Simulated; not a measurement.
# Cu4Zn2Si2S8, r2SCAN: a self-consistent calculation at fixed positions

Program: an electronic-structure code (development build), plane waves with its own PAW datasets. The cell is a slab in vacuum. It was generated, and needn't be a real material.

## Input

Lengths are in Å, energies in eV and positions fractional. Keys for the starting density, mixing and convergence are left out.

```yaml
crystal:
  lattice:
    - [6.529622, 0.0, 0.0]
    - [0.042193, 6.183185, 0.0]
    - [0.0, 0.0, 16.422994]
  atoms:
    - { symbol: Cu, position: [0.164306, 0.349, 0.051345] }
    - { symbol: Cu, position: [0.825598, 0.82544, 0.044405] }
    - { symbol: Cu, position: [0.14493, 0.343893, 0.278804] }
    - { symbol: Cu, position: [0.828189, 0.853572, 0.275817] }
    - { symbol: Zn, position: [0.369998, 0.823083, 0.395336] }
    - { symbol: Zn, position: [0.647181, 0.36243, 0.167175] }
    - { symbol: Si, position: [0.693863, 0.351793, 0.393081] }
    - { symbol: Si, position: [0.347649, 0.865241, 0.17206] }
    - { symbol: S, position: [0.362835, 0.446815, 0.39606] }
    - { symbol: S, position: [0.631912, 0.945873, 0.168556] }
    - { symbol: S, position: [0.686081, 0.013945, 0.386062] }
    - { symbol: S, position: [0.333536, 0.481612, 0.165985] }
    - { symbol: S, position: [0.184244, 0.976443, 0.057583] }
    - { symbol: S, position: [0.812527, 0.462051, 0.065095] }
    - { symbol: S, position: [0.172476, 0.989246, 0.278264] }
    - { symbol: S, position: [0.8011, 0.417651, 0.286351] }
kpoints:
  mp_grid: { grid: [3, 3, 1], shift: [0.5, 0.5, 0.0] }
magnetization:
  spin_polarized: false
scf:
  occupations: { method: fermi_dirac }
  lower_state_search: "off"
hamiltonian:
  pseudopotentials: { kind: paw }
  xc: r2scan
basis:
  ecutwfc: 500
```

## Result

- Free energy: -41703.9094 eV per cell, -2606.4943 eV per atom (its zero depends on the PAW datasets)
- Energy extrapolated to zero smearing: -41703.7914 eV per cell
- Valence electrons: 156
- k-points at the start of the run: 5
- Spin: not polarised

Electrons near each atom are the smooth valence density's integral over a sphere (radii in Å: Cu 1.40, Zn 1.40, Si 1.40, S 1.32). The spheres may overlap, only waves up to 11 Å⁻¹ are summed, and the values aren't ionic charges.

| Atom | Electrons |
|---|---|
| Cu 1 | 18.37 |
| Cu 2 | 18.22 |
| Cu 3 | 18.68 |
| Cu 4 | 18.56 |
| Zn 5 | 11.06 |
| Zn 6 | 11.83 |
| Si 7 | 3.98 |
| Si 8 | 3.93 |
| S 9 | 5.35 |
| S 10 | 5.69 |
| S 11 | 5.51 |
| S 12 | 5.48 |
| S 13 | 5.33 |
| S 14 | 5.46 |
| S 15 | 5.49 |
| S 16 | 5.72 |

Long-wave Fourier components of the smooth valence density, as its integral over the cell times exp(-iG·r), in electrons:

| h k l | d, Å | Re | Im |
|---|---|---|---|
| 0 0 1 | 16.423 | 30.1 | -105 |
| 0 0 2 | 8.211 | -13.6 | -8.76 |
| 1 0 0 | 6.529 | 16.5 | 3.99 |
| 0 1 0 | 6.183 | -2.85 | -1.64 |
| 1 0 1 | 6.067 | 23.7 | -1.99 |
| 1 0 -1 | 6.067 | 15.4 | 15.6 |
| 0 1 1 | 5.787 | -11.0 | -2.73 |
| 0 1 -1 | 5.787 | -2.81 | -6.82 |
| 0 0 3 | 5.474 | 34.8 | -17.8 |
| 1 0 2 | 5.111 | 7.19 | -10.8 |
| 1 0 -2 | 5.111 | -9.00 | 0.20 |
| 0 1 2 | 4.939 | -8.56 | 17.4 |
| 0 1 -2 | 4.939 | 8.78 | -2.45 |
| 1 1 0 | 4.505 | -31.1 | 14.6 |

This state isn't known to be the ground state.
